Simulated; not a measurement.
# O2CNFH3, r2SCAN: a self-consistent calculation at fixed positions

Program: an electronic-structure code (development build), plane waves with its own PAW datasets. The system is an isolated atom, molecule or cluster in a periodic box.

## Input

Lengths are in Å, energies in eV and positions fractional. Keys for the starting density, mixing and convergence are left out.

```yaml
crystal:
  lattice:
    - [12.909803, 0.0, 0.0]
    - [0.0, 12.667153, 0.0]
    - [0.0, 0.0, 13.303767]
  atoms:
    - { symbol: O, position: [0.446997125, 0.545168981, 0.48406649] }
    - { symbol: C, position: [0.520056721, 0.462646952, 0.505483672] }
    - { symbol: "N", position: [0.426669962, 0.539947373, 0.383478978], spin: 1.0 }
    - { symbol: O, position: [0.532108185, 0.453090625, 0.614404993] }
    - { symbol: F, position: [0.612809136, 0.488057648, 0.464379178] }
    - { symbol: H, position: [0.493464666, 0.39178248, 0.477200949] }
    - { symbol: H, position: [0.387190864, 0.60821752, 0.365991474] }
    - { symbol: H, position: [0.560657157, 0.520287798, 0.634008526] }
kpoints:
  mp_grid: { grid: [1, 1, 1], shift: [0.0, 0.0, 0.0] }
magnetization:
  spin_polarized: true
scf:
  occupations: { method: fermi_dirac }
hamiltonian:
  pseudopotentials: { kind: paw }
  xc: r2scan
basis:
  ecutwfc: 500
```

## Result

- Free energy: -2626.6802 eV per cell, -328.3350 eV per atom (its zero depends on the PAW datasets)
- Energy extrapolated to zero smearing: -2626.6802 eV per cell
- Valence electrons: 31
- k-points at the start of the run: 1
- Spin: collinear
- Total spin moment of the cell: about 1.0 μB

Electrons near each atom are the smooth valence density's integral over a sphere (radii in Å: O 0.95, C 1.06, N 1.02, F 0.96, H 0.66). The spheres may overlap, only waves up to 11 Å⁻¹ are summed, and the values aren't ionic charges. The spin moments are the program's own, from other spheres that don't overlap.

| Atom | Electrons | Spin moment, μB |
|---|---|---|
| O 1 | 5.97 | 0.13 |
| C 2 | 5.16 | 0.00 |
| N 3 | 5.18 | 0.23 |
| O 4 | 5.94 | 0.00 |
| F 5 | 6.87 | 0.00 |
| H 6 | 0.97 | 0.00 |
| H 7 | 0.95 | -0.01 |
| H 8 | 1.06 | 0.00 |

Long-wave Fourier components of the smooth valence density, as its integral over the cell times exp(-iG·r), in electrons:

| h k l | d, Å | Re | Im |
|---|---|---|---|
| 0 0 1 | 13.304 | -26.8 | -1.51 |
| 1 0 0 | 12.910 | -27.4 | 1.79 |
| 0 1 0 | 12.667 | -29.1 | -0.26 |
| 1 0 1 | 9.265 | 21.5 | -1.31 |
| 1 0 -1 | 9.265 | 25.6 | -2.74 |
| 0 1 1 | 9.174 | 27.5 | 1.65 |
| 0 1 -1 | 9.174 | 22.9 | -1.11 |
| 1 1 0 | 9.042 | 27.8 | -1.54 |
| 1 -1 0 | 9.042 | 23.6 | -2.36 |
| 1 1 1 | 7.478 | -24.2 | 0.68 |
| 1 1 -1 | 7.478 | -23.7 | 2.87 |
| 1 -1 1 | 7.478 | -16.5 | 2.32 |
| 1 -1 -1 | 7.478 | -24.3 | 2.68 |
| 0 0 2 | 6.652 | 16.7 | 2.93 |

This state isn't known to be the ground state.
